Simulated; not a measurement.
# Sr3LaAu2, HSE06: a self-consistent calculation at fixed positions

Program: an electronic-structure code (development build), plane waves with its own PAW datasets. The cell is a known structure type with other elements put in, then strained and with its atoms displaced. It was generated, and needn't be a real material.

## Input

Lengths are in Å, energies in eV and positions fractional. Keys for the starting density, mixing and convergence are left out.

```yaml
crystal:
  lattice:
    - [5.154803, -0.005118, -0.03355]
    - [-2.581834, 4.483356, 0.034356]
    - [-0.053833, 0.032574, 8.251689]
  atoms:
    - { symbol: Sr, position: [0.345599, 0.657786, 0.646325] }
    - { symbol: Sr, position: [0.681805, 0.335389, 0.362766] }
    - { symbol: Sr, position: [0.993827, 0.017682, 0.507042] }
    - { symbol: La, position: [0.960761, 0.985883, 0.006418] }
    - { symbol: Au, position: [0.380612, 0.718889, 0.263887] }
    - { symbol: Au, position: [0.644806, 0.329795, 0.741009] }
kpoints:
  mp_grid: { grid: [3, 3, 1], shift: [0, 0, 0] }
magnetization:
  spin_polarized: false
scf:
  occupations: { method: fermi_dirac, width: 0.0574 }
hamiltonian:
  pseudopotentials: { kind: paw }
  xc: hse06
basis:
  ecutwfc: 420
```

## Result

The hybrid ran on the mesh above. Its free energy and density were then corrected to a 4×4×2 mesh, by adding the change that a PBE run showed between the two meshes.

- Free energy: -43199.2722 eV per cell, -7199.8787 eV per atom (its zero depends on the PAW datasets)
- Valence electrons: 79
- k-points at the start of the run: 5
- Spin: not polarised

Electrons near each atom are the smooth valence density's integral over a sphere (radii in Å: Sr 1.40, La 1.40, Au 1.40). The spheres may overlap, only waves up to 11 Å⁻¹ are summed, and the values aren't ionic charges.

| Atom | Electrons |
|---|---|
| Sr 1 | 8.19 |
| Sr 2 | 8.19 |
| Sr 3 | 8.17 |
| La 4 | 7.98 |
| Au 5 | 17.86 |
| Au 6 | 17.85 |

Long-wave Fourier components of the smooth valence density, as its integral over the cell times exp(-iG·r), in electrons:

| h k l | d, Å | Re | Im |
|---|---|---|---|
| 0 0 1 | 8.251 | -13.0 | 0.36 |
| 0 1 0 | 4.481 | -4.23 | 1.30 |
| 1 -1 0 | 4.472 | -7.42 | 1.63 |
| 1 0 0 | 4.464 | -14.1 | 4.05 |
| 0 0 2 | 4.125 | -19.6 | 0.02 |
| 1 -1 -1 | 3.957 | -12.7 | -3.15 |
| 0 1 1 | 3.951 | 23.0 | -3.41 |
| 1 0 -1 | 3.939 | 17.4 | -0.12 |
| 0 1 -1 | 3.925 | -14.2 | 5.32 |
| 1 0 1 | 3.914 | -8.14 | 1.68 |
| 1 -1 1 | 3.907 | 21.2 | 2.15 |
| 1 -1 -2 | 3.055 | 15.1 | 3.84 |
| 0 1 2 | 3.047 | 21.9 | -2.12 |
| 1 0 -2 | 3.041 | 30.4 | 0.94 |

This state isn't known to be the ground state.
